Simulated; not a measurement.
# CaGePd, r2SCAN0: a self-consistent calculation at fixed positions

Program: an electronic-structure code (development build), plane waves with its own PAW datasets. The cell is a known structure type with other elements put in, then strained and with its atoms displaced. It was generated, and needn't be a real material.

## Input

Lengths are in Å, energies in eV and positions fractional. Keys for the starting density, mixing and convergence are left out.

```yaml
crystal:
  lattice:
    - [0.011165, 3.048646, 3.054583]
    - [3.197395, 0.073272, 2.992476]
    - [3.298905, 3.08805, -0.028239]
  atoms:
    - { symbol: Ca, position: [0.973863, 0.983428, 0.044068] }
    - { symbol: Ge, position: [0.213954, 0.267253, 0.257843] }
    - { symbol: Pd, position: [0.474857, 0.485275, 0.538107], spin: 1.0 }
kpoints:
  mp_grid: { grid: [5, 5, 5], shift: [0, 0, 0] }
magnetization:
  spin_polarized: true
scf:
  occupations: { method: fermi_dirac, width: 0.0599 }
hamiltonian:
  pseudopotentials: { kind: paw }
  xc: r2scan0
basis:
  ecutwfc: 500
```

## Result

- Free energy: -13108.5549 eV per cell, -4369.5183 eV per atom (its zero depends on the PAW datasets)
- Energy extrapolated to zero smearing: -13108.5542 eV per cell
- Valence electrons: 42
- k-points at the start of the run: 63
- Spin: collinear
- Total spin moment of the cell: about 1.0 μB

Electrons near each atom are the smooth valence density's integral over a sphere (radii in Å: Ca 1.40, Ge 1.40, Pd 1.40). The spheres may overlap, only waves up to 11 Å⁻¹ are summed, and the values aren't ionic charges. The spin moments are the program's own, from other spheres that don't overlap.

| Atom | Electrons | Spin moment, μB |
|---|---|---|
| Ca 1 | 8.68 | 0.08 |
| Ge 2 | 13.14 | 0.22 |
| Pd 3 | 17.37 | 0.22 |

Long-wave Fourier components of the smooth valence density, as its integral over the cell times exp(-iG·r), in electrons:

| h k l | d, Å | Re | Im |
|---|---|---|---|
| 0 0 1 | 3.640 | -7.23 | -9.30 |
| 1 1 1 | 3.600 | -7.56 | 10.4 |
| 1 0 0 | 3.583 | -4.35 | -11.4 |
| 0 1 0 | 3.489 | -7.88 | -11.0 |
| 0 1 1 | 3.240 | 8.11 | -1.25 |
| 1 1 0 | 3.037 | 7.18 | 3.27 |
| 1 0 1 | 3.030 | 7.74 | -3.31 |
| 1 1 2 | 2.254 | 20.5 | -3.00 |
| 1 0 -1 | 2.248 | 19.5 | 7.32 |
| 1 2 1 | 2.184 | 20.1 | 0.92 |
| 1 -1 0 | 2.174 | 19.7 | 3.36 |
| 2 1 1 | 2.158 | 19.5 | 4.25 |
| 0 1 -1 | 2.132 | 19.0 | 3.62 |
| 0 1 2 | 1.964 | -2.03 | 8.13 |

This state isn't known to be the ground state.
